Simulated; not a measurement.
# Na6P4, r2SCAN: a self-consistent calculation at fixed positions

Program: an electronic-structure code (development build), plane waves with its own PAW datasets. The cell is a known structure type with other elements put in, at an estimated volume. It was generated, and needn't be a real material.

## Input

Lengths are in Å, energies in eV and positions fractional. Keys for the starting density, mixing and convergence are left out.

```yaml
crystal:
  lattice:
    - [5.873554, 0.0, 0.0]
    - [0.0, 5.873554, 0.0]
    - [0.0, 0.0, 5.873554]
  atoms:
    - { symbol: Na, position: [0.0, 0.5, 0.5] }
    - { symbol: Na, position: [0.0, 0.5, 0.0] }
    - { symbol: Na, position: [0.5, 0.0, 0.5] }
    - { symbol: Na, position: [0.0, 0.0, 0.5] }
    - { symbol: Na, position: [0.5, 0.0, 0.0] }
    - { symbol: Na, position: [0.5, 0.5, 0.0] }
    - { symbol: P, position: [0.25, 0.25, 0.25] }
    - { symbol: P, position: [0.25, 0.75, 0.75] }
    - { symbol: P, position: [0.75, 0.75, 0.25] }
    - { symbol: P, position: [0.75, 0.25, 0.75] }
kpoints:
  mp_grid: { grid: [3, 3, 3], shift: [0.5, 0.5, 0.5] }
magnetization:
  spin_polarized: false
scf:
  occupations: { method: cold, width: 0.0294 }
  lower_state_search: "off"
hamiltonian:
  pseudopotentials: { kind: paw }
  xc: r2scan
basis:
  ecutwfc: 500
```

## Result

- Free energy: -11962.0853 eV per cell, -1196.2085 eV per atom (its zero depends on the PAW datasets)
- Energy extrapolated to zero smearing: -11962.0830 eV per cell
- Valence electrons: 74
- k-points at the start of the run: 4
- Spin: not polarised

Electrons near each atom are the smooth valence density's integral over a sphere (radii in Å: Na 1.40, P 1.39). The spheres may overlap, only waves up to 11 Å⁻¹ are summed, and the values aren't ionic charges.

| Atom | Electrons |
|---|---|
| Na 1 | 8.67 |
| Na 2 | 8.67 |
| Na 3 | 8.67 |
| Na 4 | 8.67 |
| Na 5 | 8.67 |
| Na 6 | 8.67 |
| P 7 | 4.31 |
| P 8 | 4.31 |
| P 9 | 4.31 |
| P 10 | 4.31 |

Long-wave Fourier components of the smooth valence density, as its integral over the cell times exp(-iG·r), in electrons:

| h k l | d, Å | Re | Im |
|---|---|---|---|
| 0 1 1 | 4.153 | -15.0 | 0.00 |
| 0 1 -1 | 4.153 | -15.0 | 0.00 |
| 1 0 1 | 4.153 | -15.0 | 0.00 |
| 1 0 -1 | 4.153 | -15.0 | 0.00 |
| 1 1 0 | 4.153 | -15.0 | 0.00 |
| 1 -1 0 | 4.153 | -15.0 | 0.00 |
| 1 1 1 | 3.391 | 0.00 | 9.14 |
| 1 1 -1 | 3.391 | 0.00 | -9.14 |
| 1 -1 1 | 3.391 | 0.00 | -9.14 |
| 1 -1 -1 | 3.391 | 0.00 | 9.14 |
| 0 0 2 | 2.937 | 32.9 | 0.00 |
| 0 2 0 | 2.937 | 32.9 | 0.00 |
| 2 0 0 | 2.937 | 32.9 | 0.00 |
| 1 2 1 | 2.398 | -11.8 | 0.00 |

This state isn't known to be the ground state.
